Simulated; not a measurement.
# B2La2N2Ni2, a composed functional: a self-consistent calculation at fixed positions

Program: an electronic-structure code (development build), plane waves with its own PAW datasets. The cell is strained, with displaced atoms. It was generated, and needn't be a real material.

## Input

Lengths are in Å, energies in eV and positions fractional. Keys for the starting density, mixing and convergence are left out.

```yaml
crystal:
  lattice:
    - [3.619983, -0.013862, 0.00859]
    - [-0.013862, 3.748332, 0.003312]
    - [0.017595, 0.006783, 7.420072]
  atoms:
    - { symbol: B, position: [0.768533, 0.750237, 0.439436] }
    - { symbol: B, position: [0.251913, 0.242908, 0.561793] }
    - { symbol: La, position: [0.255001, 0.248277, 0.171551] }
    - { symbol: La, position: [0.751482, 0.752836, 0.829126] }
    - { symbol: "N", position: [0.751372, 0.752484, 0.181152] }
    - { symbol: "N", position: [0.257476, 0.259135, 0.820895] }
    - { symbol: Ni, position: [0.758629, 0.253092, 0.503821] }
    - { symbol: Ni, position: [0.262174, 0.759119, 0.497343] }
kpoints:
  mp_grid: { grid: [5, 5, 3], shift: [0.5, 0.0, 0.0] }
magnetization:
  spin_polarized: false
scf:
  occupations: { method: fermi_dirac }
  lower_state_search: "off"
hamiltonian:
  pseudopotentials: { kind: paw }
  xc: { exchange: { slater: 0.29, b88: 0.71 }, correlation: lyp }
basis:
  ecutwfc: 420
```

## Result

- Free energy: -25092.1344 eV per cell, -3136.5168 eV per atom (its zero depends on the PAW datasets)
- Energy extrapolated to zero smearing: -25092.1030 eV per cell
- Valence electrons: 74
- k-points at the start of the run: 38
- Spin: not polarised

Electrons near each atom are the smooth valence density's integral over a sphere (radii in Å: B 1.15, La 1.40, N 1.02, Ni 1.38). The spheres may overlap, only waves up to 11 Å⁻¹ are summed, and the values aren't ionic charges.

| Atom | Electrons |
|---|---|
| B 1 | 3.42 |
| B 2 | 3.43 |
| La 3 | 8.38 |
| La 4 | 8.38 |
| N 5 | 4.76 |
| N 6 | 4.76 |
| Ni 7 | 18.82 |
| Ni 8 | 18.83 |

Long-wave Fourier components of the smooth valence density, as its integral over the cell times exp(-iG·r), in electrons:

| h k l | d, Å | Re | Im |
|---|---|---|---|
| 0 0 1 | 7.420 | -26.4 | 0.10 |
| 0 1 0 | 3.748 | 0.65 | -0.02 |
| 0 0 2 | 3.710 | 21.2 | -0.15 |
| 1 0 0 | 3.620 | -0.41 | 0.02 |
| 0 1 1 | 3.348 | -0.54 | -0.23 |
| 0 1 -1 | 3.343 | -0.72 | 0.20 |
| 1 0 1 | 3.260 | -0.87 | -0.09 |
| 1 0 -1 | 3.247 | 0.95 | 0.02 |
| 0 1 2 | 2.639 | -2.41 | -0.20 |
| 0 1 -2 | 2.634 | 3.51 | 0.11 |
| 1 -1 0 | 2.614 | -10.9 | 0.43 |
| 1 0 2 | 2.597 | -0.85 | -0.03 |
| 1 1 0 | 2.594 | 10.8 | -2.00 |
| 1 0 -2 | 2.585 | 0.66 | -0.03 |

This state isn't known to be the ground state.
